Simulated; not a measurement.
# GeS4SrLi2P2K4Be, a composed functional: a self-consistent calculation at fixed positions

Program: an electronic-structure code (development build), plane waves with its own PAW datasets. The cell is a stack of two films. It was generated, and needn't be a real material.

## Input

Lengths are in Å, energies in eV and positions fractional. Keys for the starting density, mixing and convergence are left out.

```yaml
crystal:
  lattice:
    - [5.792554, 0.010383, 0.002223]
    - [-2.623622, 5.152484, 0.004135]
    - [0.005143, 0.013381, 13.416418]
  atoms:
    - { symbol: Ge, position: [0.661936, 0.326758, 0.053073] }
    - { symbol: S, position: [0.409427, 0.932158, 0.323273] }
    - { symbol: S, position: [0.616614, 0.950814, 0.057801] }
    - { symbol: S, position: [0.323012, 0.342703, 0.06068] }
    - { symbol: S, position: [0.885891, 0.490668, 0.213707] }
    - { symbol: Sr, position: [0.955268, 0.035666, 0.264328] }
    - { symbol: Li, position: [0.30082, 0.676911, 0.157555] }
    - { symbol: Li, position: [0.626579, 0.410353, 0.358225] }
    - { symbol: P, position: [0.66453, 0.491965, 0.823727] }
    - { symbol: P, position: [0.671513, 0.514198, 0.575141] }
    - { symbol: K, position: [0.958231, 0.14272, 0.769277] }
    - { symbol: K, position: [0.282538, 0.818132, 0.616958] }
    - { symbol: K, position: [0.008226, 0.180069, 0.496494] }
    - { symbol: K, position: [0.325327, 0.819588, 0.890127] }
    - { symbol: Be, position: [0.641072, 0.48671, 0.696894] }
kpoints:
  mp_grid: { grid: [4, 4, 2], shift: [0.5, 0.0, 0.0] }
magnetization:
  spin_polarized: false
scf:
  occupations: { method: fermi_dirac }
  lower_state_search: "off"
hamiltonian:
  pseudopotentials: { kind: paw }
  xc:
    exchange: { pbe: { weight: 1.0, kappa: 0.704, mu: 0.157 } }
    correlation: pbe
basis:
  ecutwfc: 420
```

## Result

- Free energy: -19399.4417 eV per cell, -1293.2961 eV per atom (its zero depends on the PAW datasets)
- Energy extrapolated to zero smearing: -19399.3851 eV per cell
- Valence electrons: 102
- k-points at the start of the run: 16
- Spin: not polarised

Electrons near each atom are the smooth valence density's integral over a sphere (radii in Å: Ge 1.40, S 1.32, Sr 1.40, Li 1.40, P 1.39, K 1.40, Be 1.31). The spheres may overlap, only waves up to 11 Å⁻¹ are summed, and the values aren't ionic charges.

| Atom | Electrons |
|---|---|
| Ge 1 | 13.40 |
| S 2 | 5.20 |
| S 3 | 5.50 |
| S 4 | 5.49 |
| S 5 | 5.34 |
| Sr 6 | 8.00 |
| Li 7 | 3.13 |
| Li 8 | 2.62 |
| P 9 | 4.56 |
| P 10 | 4.65 |
| K 11 | 7.83 |
| K 12 | 7.83 |
| K 13 | 7.82 |
| K 14 | 7.88 |
| Be 15 | 3.22 |

Long-wave Fourier components of the smooth valence density, as its integral over the cell times exp(-iG·r), in electrons:

| h k l | d, Å | Re | Im |
|---|---|---|---|
| 0 0 1 | 13.416 | 11.3 | -5.71 |
| 0 0 2 | 6.708 | 1.35 | -10.3 |
| 1 0 0 | 5.167 | -3.42 | 7.10 |
| 0 1 0 | 5.157 | 4.38 | -11.0 |
| 1 -1 0 | 4.931 | -10.3 | -2.77 |
| 1 0 1 | 4.824 | -8.42 | 6.43 |
| 1 0 -1 | 4.819 | -20.8 | 7.23 |
| 0 1 1 | 4.817 | -12.8 | -6.42 |
| 0 1 -1 | 4.811 | 0.04 | -4.67 |
| 1 -1 -1 | 4.629 | -6.32 | -6.54 |
| 1 -1 1 | 4.628 | -10.5 | -5.27 |
| 0 0 3 | 4.472 | 1.83 | -1.43 |
| 1 0 2 | 4.096 | -9.76 | 3.69 |
| 0 1 2 | 4.093 | -10.1 | 0.91 |

This state isn't known to be the ground state.
